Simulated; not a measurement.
# Cr3AlSi4, PBE: a self-consistent calculation at fixed positions

Program: an electronic-structure code (development build), plane waves with its own PAW datasets. The cell is a known structure type with other elements put in, then strained and with its atoms displaced. It was generated, and needn't be a real material.

## Input

Lengths are in Å, energies in eV and positions fractional. Keys for the starting density, mixing and convergence are left out.

```yaml
crystal:
  lattice:
    - [3.343534, 0.008282, -0.023192]
    - [0.008344, 3.40882, 0.015943]
    - [-0.063197, 0.043121, 8.761185]
  atoms:
    - { symbol: Cr, position: [0.516432, 0.02205, 0.002187] }
    - { symbol: Cr, position: [0.014656, 0.01605, 0.293064] }
    - { symbol: Cr, position: [0.032766, 0.014113, 0.712785] }
    - { symbol: Al, position: [0.491212, 0.492304, 0.502334] }
    - { symbol: Si, position: [0.033837, 0.509924, 0.113284] }
    - { symbol: Si, position: [0.01652, 0.494203, 0.901485] }
    - { symbol: Si, position: [0.528749, 0.530896, 0.224664] }
    - { symbol: Si, position: [0.489409, 0.511978, 0.783829] }
kpoints:
  mp_grid: { grid: [5, 5, 2], shift: [0.5, 0.0, 0.5] }
magnetization:
  spin_polarized: false
scf:
  occupations: { method: fermi_dirac }
  lower_state_search: "off"
hamiltonian:
  pseudopotentials: { kind: paw }
  xc: pbe
basis:
  ecutwfc: 420
```

## Result

- Free energy: -13204.6149 eV per cell, -1650.5769 eV per atom (its zero depends on the PAW datasets)
- Energy extrapolated to zero smearing: -13204.4729 eV per cell
- Valence electrons: 61
- k-points at the start of the run: 25
- Spin: not polarised

Electrons near each atom are the smooth valence density's integral over a sphere (radii in Å: Cr 1.40, Al 1.40, Si 1.40). The spheres may overlap, only waves up to 11 Å⁻¹ are summed, and the values aren't ionic charges.

| Atom | Electrons |
|---|---|
| Cr 1 | 13.89 |
| Cr 2 | 13.81 |
| Cr 3 | 13.76 |
| Al 4 | 2.05 |
| Si 5 | 5.37 |
| Si 6 | 5.29 |
| Si 7 | 4.75 |
| Si 8 | 4.71 |

Long-wave Fourier components of the smooth valence density, as its integral over the cell times exp(-iG·r), in electrons:

| h k l | d, Å | Re | Im |
|---|---|---|---|
| 0 0 1 | 8.760 | 10.9 | -0.32 |
| 0 0 2 | 4.380 | -10.4 | 0.50 |
| 0 1 0 | 3.409 | 23.4 | -2.95 |
| 1 0 0 | 3.343 | 9.24 | -2.38 |
| 0 1 1 | 3.187 | 2.91 | -0.72 |
| 0 1 -1 | 3.166 | 2.66 | -0.84 |
| 1 0 -1 | 3.138 | -13.6 | 1.47 |
| 1 0 1 | 3.109 | -10.9 | 1.37 |
| 0 0 3 | 2.920 | 19.4 | -0.82 |
| 0 1 2 | 2.703 | -5.57 | 0.28 |
| 0 1 -2 | 2.678 | -5.91 | -0.28 |
| 1 0 -2 | 2.676 | -21.7 | 2.28 |
| 1 0 2 | 2.640 | -22.3 | 3.76 |
| 1 1 0 | 2.393 | 7.54 | -1.86 |

This state isn't known to be the ground state.
